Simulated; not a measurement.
# CoHfF6, r2SCAN +U: a self-consistent calculation at fixed positions

Program: an electronic-structure code (development build), plane waves with its own PAW datasets. The cell is a known structure type with other elements put in, then strained and with its atoms displaced. It was generated, and needn't be a real material.

## Input

Lengths are in Å, energies in eV and positions fractional. Keys for the starting density, mixing and convergence are left out.

```yaml
crystal:
  lattice:
    - [5.526504, 0.038813, -0.034983]
    - [-2.729639, 4.701478, 0.072337]
    - [-2.781877, 1.60822, 4.7311]
  atoms:
    - { symbol: Co, position: [0.046628, 0.966204, 0.059947] }
    - { symbol: Hf, position: [0.541172, 0.537881, 0.489358] }
    - { symbol: F, position: [0.117984, 0.229784, 0.255804] }
    - { symbol: F, position: [0.729828, 0.60563, 0.277849] }
    - { symbol: F, position: [0.364812, 0.853892, 0.213644] }
    - { symbol: F, position: [0.822772, 0.714556, 0.74634] }
    - { symbol: F, position: [0.236466, 0.305135, 0.786997] }
    - { symbol: F, position: [0.668185, 0.134585, 0.741823] }
kpoints:
  mp_grid: { grid: [4, 4, 4], shift: [0.0, 0.5, 0.0] }
magnetization:
  spin_polarized: true
scf:
  occupations: { method: fermi_dirac }
hamiltonian:
  pseudopotentials: { kind: paw }
  xc: r2scan
  hubbard: { projectors: atomic, sites: [{ species: Co, l: d, u_eff: 1.02 }] }
basis:
  ecutwfc: 500
```

## Result

- Free energy: -25729.8731 eV per cell, -3216.2341 eV per atom (its zero depends on the PAW datasets)
- Energy extrapolated to zero smearing: -25729.8731 eV per cell
- Valence electrons: 85
- k-points at the start of the run: 32
- Spin: collinear
- Total spin moment of the cell: about 3.0 μB

Electrons near each atom are the smooth valence density's integral over a sphere (radii in Å: Co 1.39, Hf 1.40, F 0.96). The spheres may overlap, only waves up to 11 Å⁻¹ are summed, and the values aren't ionic charges. The spin moments are the program's own, from other spheres that don't overlap.

| Atom | Electrons | Spin moment, μB |
|---|---|---|
| Co 1 | 16.52 | 2.48 |
| Hf 2 | 24.93 | 0.00 |
| F 3 | 6.72 | 0.04 |
| F 4 | 6.91 | 0.01 |
| F 5 | 6.85 | 0.04 |
| F 6 | 6.87 | 0.01 |
| F 7 | 6.73 | 0.05 |
| F 8 | 6.72 | 0.02 |

Eigenvalues of the Hubbard occupation matrices (spin up; spin down):

- Co 1 3d: 0.99 1.00 1.00 1.00 1.00; 0.06 0.13 0.16 1.00 1.00

Long-wave Fourier components of the smooth valence density, as the integral over the cell of the density times exp(-iG·r), in electrons:

| h k l | d, Å | Re | Im |
|---|---|---|---|
| 0 0 1 | 4.694 | -6.53 | -6.49 |
| 1 0 0 | 4.543 | -6.60 | 3.26 |
| 1 -1 -1 | 4.523 | -7.69 | 0.21 |
| 0 1 0 | 4.444 | -5.90 | 5.71 |
| 1 0 -1 | 3.964 | 39.4 | -9.35 |
| 0 1 1 | 3.963 | 40.8 | -5.18 |
| 1 -1 0 | 3.891 | 38.9 | -6.85 |
| 1 -1 -2 | 2.857 | 22.0 | -6.15 |
| 1 0 1 | 2.839 | 18.6 | -13.7 |
| 0 1 -1 | 2.791 | 20.8 | 0.30 |
| 2 -1 -1 | 2.763 | 12.0 | -8.03 |
| 1 1 0 | 2.751 | 13.1 | -15.2 |
| 1 -2 -1 | 2.717 | 15.1 | 1.46 |
| 0 1 2 | 2.444 | -2.73 | -6.34 |

This state isn't known to be the ground state.
